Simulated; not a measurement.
# GdRu2Si2, r2SCAN +U: a self-consistent calculation at fixed positions

Program: an electronic-structure code (development build), plane waves with its own PAW datasets. The cell is a known structure type with other elements put in, at an estimated volume. It was generated, and needn't be a real material.

## Input

Lengths are in Å, energies in eV and positions fractional. Keys for the starting density, mixing and convergence are left out.

```yaml
crystal:
  lattice:
    - [0.0, 4.13540234, 0.0]
    - [4.13540234, 0.0, 0.0]
    - [2.06770166, 2.06770166, -4.70500952]
  atoms:
    - { symbol: Gd, position: [0.0, 0.0, 0.0] }
    - { symbol: Ru, position: [0.75, 0.25, 0.5] }
    - { symbol: Ru, position: [0.25, 0.75, 0.5] }
    - { symbol: Si, position: [0.354, 0.354, 0.292] }
    - { symbol: Si, position: [0.646, 0.646, 0.708] }
kpoints:
  mp_grid: { grid: [5, 5, 4], shift: [0.0, 0.0, 0.5] }
magnetization:
  spin_polarized: true
scf:
  occupations: { method: fermi_dirac }
hamiltonian:
  pseudopotentials: { kind: paw }
  xc: r2scan
  hubbard:
    projectors: all-electron-ortho-atomic
    sites:
      - { species: Gd, l: f, u_eff: 6.8 }
      - { species: Ru, l: d, u_eff: 3.6 }
basis:
  ecutwfc: 500
```

## Result

- Free energy: -22403.7600 eV per cell, -4480.7520 eV per atom (its zero depends on the PAW datasets)
- Energy extrapolated to zero smearing: -22403.7286 eV per cell
- Valence electrons: 58
- k-points at the start of the run: 30
- Spin: collinear
- Total spin moment of the cell: about 7.3 μB

Electrons near each atom are the smooth valence density's integral over a sphere (radii in Å: Gd 1.40, Ru 1.40, Si 1.40). The spheres may overlap, only waves up to 11 Å⁻¹ are summed, and the values aren't ionic charges. The spin moments are the program's own, from other spheres that don't overlap.

| Atom | Electrons | Spin moment, μB |
|---|---|---|
| Gd 1 | 15.65 | 7.14 |
| Ru 2 | 15.85 | -0.05 |
| Ru 3 | 15.85 | -0.05 |
| Si 4 | 4.22 | -0.01 |
| Si 5 | 4.22 | -0.01 |

Long-wave Fourier components of the smooth valence density, as its integral over the cell times exp(-iG·r), in electrons:

| h k l | d, Å | Re | Im |
|---|---|---|---|
| 0 0 1 | 4.705 | -13.4 | 0.00 |
| 0 1 0 | 3.786 | 10.1 | 0.00 |
| 0 1 1 | 3.786 | 10.1 | 0.00 |
| 1 0 0 | 3.786 | 10.1 | 0.00 |
| 1 0 1 | 3.786 | 10.1 | 0.00 |
| 1 1 1 | 2.924 | -6.99 | 0.00 |
| 1 -1 0 | 2.924 | -6.99 | 0.00 |
| 0 1 2 | 2.499 | 9.68 | 0.00 |
| 0 1 -1 | 2.499 | 9.68 | 0.00 |
| 1 0 2 | 2.499 | 9.68 | 0.00 |
| 1 0 -1 | 2.499 | 9.68 | 0.00 |
| 1 1 0 | 2.484 | 24.2 | 0.00 |
| 1 1 2 | 2.484 | 24.2 | 0.00 |
| 1 -1 1 | 2.484 | 24.2 | 0.00 |

This state isn't known to be the ground state.
